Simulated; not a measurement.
# F6KRb2Bi, r2SCAN with spin-orbit coupling: a self-consistent calculation at fixed positions

Program: an electronic-structure code (development build), plane waves with its own PAW datasets. The cell is strained, with displaced atoms. It was generated, and needn't be a real material.

## Input

Lengths are in Å, energies in eV and positions fractional. Keys for the starting density, mixing and convergence are left out.

```yaml
crystal:
  lattice:
    - [0.109757, 4.585672, 4.519925]
    - [4.718703, 0.035007, 4.594675]
    - [4.683762, 4.625481, 0.069948]
  atoms:
    - { symbol: F, position: [0.759891, 0.252415, 0.261028] }
    - { symbol: F, position: [0.25096, 0.715367, 0.285729] }
    - { symbol: F, position: [0.231239, 0.760204, 0.780639] }
    - { symbol: F, position: [0.750504, 0.216896, 0.7975] }
    - { symbol: F, position: [0.25621, 0.18427, 0.798475] }
    - { symbol: F, position: [0.739424, 0.771285, 0.270939] }
    - { symbol: K, position: [0.515302, 0.519136, 0.453546] }
    - { symbol: Rb, position: [0.297286, 0.204253, 0.247645] }
    - { symbol: Rb, position: [0.725998, 0.736882, 0.762704] }
    - { symbol: Bi, position: [0.99845, 0.029374, 0.95866] }
kpoints:
  mp_grid: { grid: [4, 4, 4], shift: [0.5, 0.0, 0.0] }
magnetization:
  noncollinear: true
  spin_orbit: true
scf:
  occupations: { method: fermi_dirac }
hamiltonian:
  pseudopotentials: { kind: paw_fr }
  xc: r2scan
basis:
  ecutwfc: 500
```

## Result

- Free energy: -25332.3853 eV per cell, -2533.2385 eV per atom (its zero depends on the PAW datasets)
- Energy extrapolated to zero smearing: -25332.3853 eV per cell
- Valence electrons: 84
- k-points at the start of the run: 32
- Spin: spinor wavefunctions, with every site's spin moment under 0.01 μB

Electrons near each atom are the smooth valence density's integral over a sphere (radii in Å: F 0.96, K 1.40, Rb 1.40, Bi 1.40). The spheres may overlap, only waves up to 11 Å⁻¹ are summed, and the values aren't ionic charges.

| Atom | Electrons |
|---|---|
| F 1 | 6.73 |
| F 2 | 6.74 |
| F 3 | 6.74 |
| F 4 | 6.82 |
| F 5 | 6.81 |
| F 6 | 6.74 |
| K 7 | 8.30 |
| Rb 8 | 7.45 |
| Rb 9 | 7.44 |
| Bi 10 | 13.22 |

Long-wave Fourier components of the smooth valence density, as its integral over the cell times exp(-iG·r), in electrons:

| h k l | d, Å | Re | Im |
|---|---|---|---|
| 1 1 1 | 5.376 | 7.59 | 0.24 |
| 0 1 0 | 5.323 | 9.33 | -0.33 |
| 0 0 1 | 5.268 | 7.21 | 0.01 |
| 1 0 0 | 5.208 | 1.86 | 1.07 |
| 0 1 1 | 4.644 | 18.4 | 0.60 |
| 1 0 1 | 4.588 | 18.0 | 4.82 |
| 1 1 0 | 4.521 | 18.3 | -3.97 |
| 1 2 1 | 3.292 | 12.4 | 4.54 |
| 1 1 2 | 3.291 | 11.5 | 8.67 |
| 1 -1 0 | 3.238 | 10.2 | -0.12 |
| 0 1 -1 | 3.222 | 12.7 | -11.7 |
| 2 1 1 | 3.218 | 10.9 | 0.63 |
| 1 0 -1 | 3.189 | 10.5 | -5.86 |
| 1 2 2 | 2.828 | 6.61 | -0.16 |

This state isn't known to be the ground state.
